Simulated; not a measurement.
# Li2Nb2FO5, PBE: a self-consistent calculation at fixed positions

Program: an electronic-structure code (development build), plane waves with its own PAW datasets. The cell is a crystal's, with a point defect. It was generated, and needn't be a real material.

## Input

Lengths are in Å, energies in eV and positions fractional. Keys for the starting density, mixing and convergence are left out.

```yaml
crystal:
  lattice:
    - [5.432446, -0.065399, 0.065984]
    - [-2.77286, 4.682584, -0.129277]
    - [-2.677555, 1.485698, 4.591753]
  atoms:
    - { symbol: Li, position: [0.250644, 0.738524, 0.747609] }
    - { symbol: Li, position: [0.753742, 0.24857, 0.255887] }
    - { symbol: Nb, position: [0.004397, 0.998951, 0.008601] }
    - { symbol: Nb, position: [0.497755, 0.491342, 0.499452] }
    - { symbol: F, position: [0.142096, 0.239878, 0.255808] }
    - { symbol: O, position: [0.748802, 0.642397, 0.251576] }
    - { symbol: O, position: [0.367368, 0.868049, 0.247069] }
    - { symbol: O, position: [0.848267, 0.745624, 0.74186] }
    - { symbol: O, position: [0.254712, 0.360209, 0.744663] }
    - { symbol: O, position: [0.639647, 0.135372, 0.748545] }
kpoints:
  mp_grid: { grid: [4, 4, 4], shift: [0.5, 0.0, 0.5] }
magnetization:
  spin_polarized: false
scf:
  occupations: { method: fermi_dirac }
  lower_state_search: "off"
hamiltonian:
  pseudopotentials: { kind: paw }
  xc: pbe
basis:
  ecutwfc: 420
```

## Result

- Free energy: -13168.5681 eV per cell, -1316.8568 eV per atom (its zero depends on the PAW datasets)
- Energy extrapolated to zero smearing: -13168.5146 eV per cell
- Valence electrons: 69
- k-points at the start of the run: 32
- Spin: not polarised

Electrons near each atom are the smooth valence density's integral over a sphere (radii in Å: Li 1.40, Nb 1.40, F 0.96, O 0.95). The spheres may overlap, only waves up to 11 Å⁻¹ are summed, and the values aren't ionic charges.

| Atom | Electrons |
|---|---|
| Li 1 | 2.79 |
| Li 2 | 2.76 |
| Nb 3 | 11.70 |
| Nb 4 | 11.85 |
| F 5 | 6.85 |
| O 6 | 5.73 |
| O 7 | 5.67 |
| O 8 | 5.72 |
| O 9 | 5.72 |
| O 10 | 5.67 |

Long-wave Fourier components of the smooth valence density, as its integral over the cell times exp(-iG·r), in electrons:

| h k l | d, Å | Re | Im |
|---|---|---|---|
| 0 0 1 | 4.653 | -0.83 | -1.31 |
| 0 1 0 | 4.463 | 0.54 | -1.24 |
| 1 -1 -1 | 4.430 | -0.38 | 1.25 |
| 1 0 0 | 4.404 | -0.27 | -0.65 |
| 1 -1 0 | 3.998 | 19.6 | 0.02 |
| 1 0 -1 | 3.865 | 18.4 | 1.00 |
| 0 1 1 | 3.796 | 17.0 | -0.57 |
| 0 1 -1 | 2.847 | 12.6 | 1.63 |
| 1 0 1 | 2.789 | 10.0 | -1.24 |
| 1 -1 -2 | 2.755 | 10.0 | -0.48 |
| 1 -2 -1 | 2.718 | 3.68 | -0.79 |
| 2 -1 -1 | 2.715 | 4.39 | 0.99 |
| 1 1 0 | 2.664 | 2.52 | -0.67 |
| 1 -1 1 | 2.450 | -0.29 | -1.18 |

This state isn't known to be the ground state.
